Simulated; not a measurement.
# Mo2B6, r2SCAN: a self-consistent calculation at fixed positions

Program: an electronic-structure code (development build), plane waves with its own PAW datasets. The cell is a known structure type with other elements put in, then strained and with its atoms displaced. It was generated, and needn't be a real material.

## Input

Lengths are in Å, energies in eV and positions fractional. Keys for the starting density, mixing and convergence are left out.

```yaml
crystal:
  lattice:
    - [4.604496, 0.005553, -0.002]
    - [-2.297439, 3.922707, 0.012777]
    - [-0.001605, 0.010913, 3.704621]
  atoms:
    - { symbol: Mo, position: [0.335427, 0.684445, 0.282638] }
    - { symbol: Mo, position: [0.690819, 0.354725, 0.791234] }
    - { symbol: B, position: [0.803435, 0.66754, 0.240343] }
    - { symbol: B, position: [0.150366, 0.836185, 0.766217] }
    - { symbol: B, position: [0.358451, 0.187705, 0.207398] }
    - { symbol: B, position: [0.158994, 0.342747, 0.749467] }
    - { symbol: B, position: [0.839044, 0.142662, 0.255406] }
    - { symbol: B, position: [0.671238, 0.803088, 0.718737] }
kpoints:
  mp_grid: { grid: [5, 5, 5], shift: [0.5, 0.0, 0.5] }
magnetization:
  spin_polarized: false
scf:
  occupations: { method: fermi_dirac }
  lower_state_search: "off"
hamiltonian:
  pseudopotentials: { kind: paw }
  xc: r2scan
basis:
  ecutwfc: 500
```

## Result

- Free energy: -10868.1069 eV per cell, -1358.5134 eV per atom (its zero depends on the PAW datasets)
- Energy extrapolated to zero smearing: -10868.0646 eV per cell
- Valence electrons: 46
- k-points at the start of the run: 63
- Spin: not polarised

Electrons near each atom are the smooth valence density's integral over a sphere (radii in Å: Mo 1.40, B 1.15). The spheres may overlap, only waves up to 11 Å⁻¹ are summed, and the values aren't ionic charges.

| Atom | Electrons |
|---|---|
| Mo 1 | 13.56 |
| Mo 2 | 13.71 |
| B 3 | 3.11 |
| B 4 | 2.98 |
| B 5 | 3.04 |
| B 6 | 2.96 |
| B 7 | 2.94 |
| B 8 | 3.09 |

Long-wave Fourier components of the smooth valence density, as the integral over the cell of the density times exp(-iG·r), in electrons:

| h k l | d, Å | Re | Im |
|---|---|---|---|
| 1 0 0 | 3.976 | -6.95 | 1.20 |
| 1 -1 0 | 3.968 | -7.98 | -0.39 |
| 0 1 0 | 3.925 | -8.43 | 1.50 |
| 0 0 1 | 3.705 | 0.85 | -0.08 |
| 1 0 1 | 2.713 | -9.97 | 4.06 |
| 1 -1 -1 | 2.713 | -9.81 | -3.80 |
| 1 0 -1 | 2.707 | 10.1 | 0.93 |
| 1 -1 1 | 2.703 | 9.58 | -3.02 |
| 0 1 1 | 2.702 | 9.00 | -4.79 |
| 0 1 -1 | 2.686 | -9.93 | -1.39 |
| 2 -1 0 | 2.302 | 9.51 | 0.32 |
| 1 1 0 | 2.277 | 9.21 | -2.20 |
| 1 -2 0 | 2.273 | 9.26 | 1.42 |
| 2 0 0 | 1.988 | -6.43 | 0.73 |

This state isn't known to be the ground state.
